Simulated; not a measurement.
# Sm4As4Te4, PBE: a self-consistent calculation at fixed positions

Program: an electronic-structure code (development build), plane waves with its own PAW datasets. The cell is strained, with displaced atoms. It was generated, and needn't be a real material.

## Input

Lengths are in Å, energies in eV and positions fractional. Keys for the starting density, mixing and convergence are left out.

```yaml
crystal:
  lattice:
    - [7.748462, 0.058548, -0.027694]
    - [0.031373, 4.180701, -0.015535]
    - [-0.03632, -0.038022, 10.21166]
  atoms:
    - { symbol: Sm, position: [0.220922, 0.252966, 0.340746] }
    - { symbol: Sm, position: [0.270634, 0.754657, 0.846523] }
    - { symbol: Sm, position: [0.731162, 0.263864, 0.15583] }
    - { symbol: Sm, position: [0.767122, 0.760485, 0.65727] }
    - { symbol: As, position: [0.091407, 0.247677, 0.04443] }
    - { symbol: As, position: [0.412296, 0.735673, 0.536876] }
    - { symbol: As, position: [0.590809, 0.252897, 0.459366] }
    - { symbol: As, position: [0.89823, 0.736991, 0.953955] }
    - { symbol: Te, position: [0.098287, 0.23773, 0.646095] }
    - { symbol: Te, position: [0.410347, 0.751907, 0.154115] }
    - { symbol: Te, position: [0.590506, 0.256976, 0.853738] }
    - { symbol: Te, position: [0.905511, 0.746654, 0.34985] }
kpoints:
  mp_grid: { grid: [3, 4, 2], shift: [0.0, 0.5, 0.0] }
magnetization:
  spin_polarized: false
scf:
  occupations: { method: fermi_dirac }
  lower_state_search: "off"
hamiltonian:
  pseudopotentials: { kind: paw }
  xc: pbe
basis:
  ecutwfc: 420
```

## Result

- Free energy: -80318.1492 eV per cell, -6693.1791 eV per atom (its zero depends on the PAW datasets)
- Energy extrapolated to zero smearing: -80316.5261 eV per cell
- Valence electrons: 188
- k-points at the start of the run: 12
- Spin: not polarised

Electrons near each atom are the smooth valence density's integral over a sphere (radii in Å: Sm 1.40, As 1.40, Te 1.40). The spheres may overlap, only waves up to 11 Å⁻¹ are summed, and the values aren't ionic charges.

| Atom | Electrons |
|---|---|
| Sm 1 | 13.65 |
| Sm 2 | 13.63 |
| Sm 3 | 13.66 |
| Sm 4 | 13.64 |
| As 5 | 13.91 |
| As 6 | 13.95 |
| As 7 | 13.95 |
| As 8 | 13.90 |
| Te 9 | 14.15 |
| Te 10 | 14.15 |
| Te 11 | 14.16 |
| Te 12 | 14.17 |

Long-wave Fourier components of the smooth valence density, as its integral over the cell times exp(-iG·r), in electrons:

| h k l | d, Å | Re | Im |
|---|---|---|---|
| 0 0 1 | 10.211 | -0.06 | -1.09 |
| 1 0 0 | 7.748 | -0.76 | 0.93 |
| 1 0 -1 | 6.193 | 12.5 | 1.50 |
| 1 0 1 | 6.151 | 11.5 | 0.07 |
| 0 0 2 | 5.106 | 9.50 | 0.95 |
| 1 0 -2 | 4.277 | -3.70 | 0.79 |
| 1 0 2 | 4.249 | 1.61 | 0.63 |
| 0 1 0 | 4.180 | -1.93 | -0.04 |
| 0 1 -1 | 3.879 | 10.0 | -1.96 |
| 2 0 0 | 3.874 | -5.09 | -1.23 |
| 0 1 1 | 3.859 | -11.5 | 1.38 |
| 1 1 0 | 3.702 | -0.19 | -2.80 |
| 1 -1 0 | 3.656 | 2.86 | -0.21 |
| 2 0 -1 | 3.630 | -14.4 | 2.61 |

This state isn't known to be the ground state.
